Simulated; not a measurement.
# SrB6, r2SCAN: a self-consistent calculation at fixed positions

Program: an electronic-structure code (development build), plane waves with its own PAW datasets. The cell is a crystal's, with a point defect. It was generated, and needn't be a real material.

## Input

Lengths are in Å, energies in eV and positions fractional. Keys for the starting density, mixing and convergence are left out.

```yaml
crystal:
  lattice:
    - [4.173503, 0.044166, 0.034256]
    - [0.044166, 4.051703, 0.054588]
    - [0.034256, 0.054588, 4.215498]
  atoms:
    - { symbol: Sr, position: [0.994155, 0.999399, 0.994721] }
    - { symbol: B, position: [0.205336, 0.495091, 0.485229] }
    - { symbol: B, position: [0.50725, 0.206447, 0.486326] }
    - { symbol: B, position: [0.780288, 0.49979, 0.489362] }
    - { symbol: B, position: [0.509994, 0.794435, 0.499191] }
    - { symbol: B, position: [0.506984, 0.503874, 0.21833] }
    - { symbol: B, position: [0.50562, 0.498108, 0.792733] }
kpoints:
  mp_grid: { grid: [4, 5, 4], shift: [0.0, 0.5, 0.0] }
magnetization:
  spin_polarized: false
scf:
  occupations: { method: fermi_dirac, width: 0.0396 }
  lower_state_search: "off"
hamiltonian:
  pseudopotentials: { kind: paw }
  xc: r2scan
basis:
  ecutwfc: 500
```

## Result

- Free energy: -4497.5104 eV per cell, -642.5015 eV per atom (its zero depends on the PAW datasets)
- Energy extrapolated to zero smearing: -4497.5104 eV per cell
- Valence electrons: 28
- k-points at the start of the run: 42
- Spin: not polarised

Electrons near each atom are the smooth valence density's integral over a sphere (radii in Å: Sr 1.40, B 1.15). The spheres may overlap, only waves up to 11 Å⁻¹ are summed, and the values aren't ionic charges.

| Atom | Electrons |
|---|---|
| Sr 1 | 8.05 |
| B 2 | 3.54 |
| B 3 | 3.82 |
| B 4 | 3.86 |
| B 5 | 3.79 |
| B 6 | 3.84 |
| B 7 | 3.51 |

Long-wave Fourier components of the smooth valence density, as its integral over the cell times exp(-iG·r), in electrons:

| h k l | d, Å | Re | Im |
|---|---|---|---|
| 0 0 1 | 4.214 | -1.01 | -0.36 |
| 1 0 0 | 4.172 | -0.99 | 0.68 |
| 0 1 0 | 4.050 | -0.78 | -0.02 |
| 1 0 1 | 2.989 | 6.13 | 0.25 |
| 0 1 1 | 2.959 | 5.87 | 0.47 |
| 1 0 -1 | 2.942 | 6.02 | -0.29 |
| 1 1 0 | 2.937 | 5.81 | 0.03 |
| 0 1 -1 | 2.883 | 5.76 | -0.32 |
| 1 -1 0 | 2.876 | 5.74 | 0.05 |
| 1 1 1 | 2.445 | 5.14 | 0.28 |
| 1 -1 -1 | 2.384 | 4.75 | -0.02 |
| 1 1 -1 | 2.376 | 4.72 | 0.02 |
| 1 -1 1 | 2.367 | 4.60 | 0.23 |
| 0 0 2 | 2.107 | 3.98 | 0.61 |

This state isn't known to be the ground state.
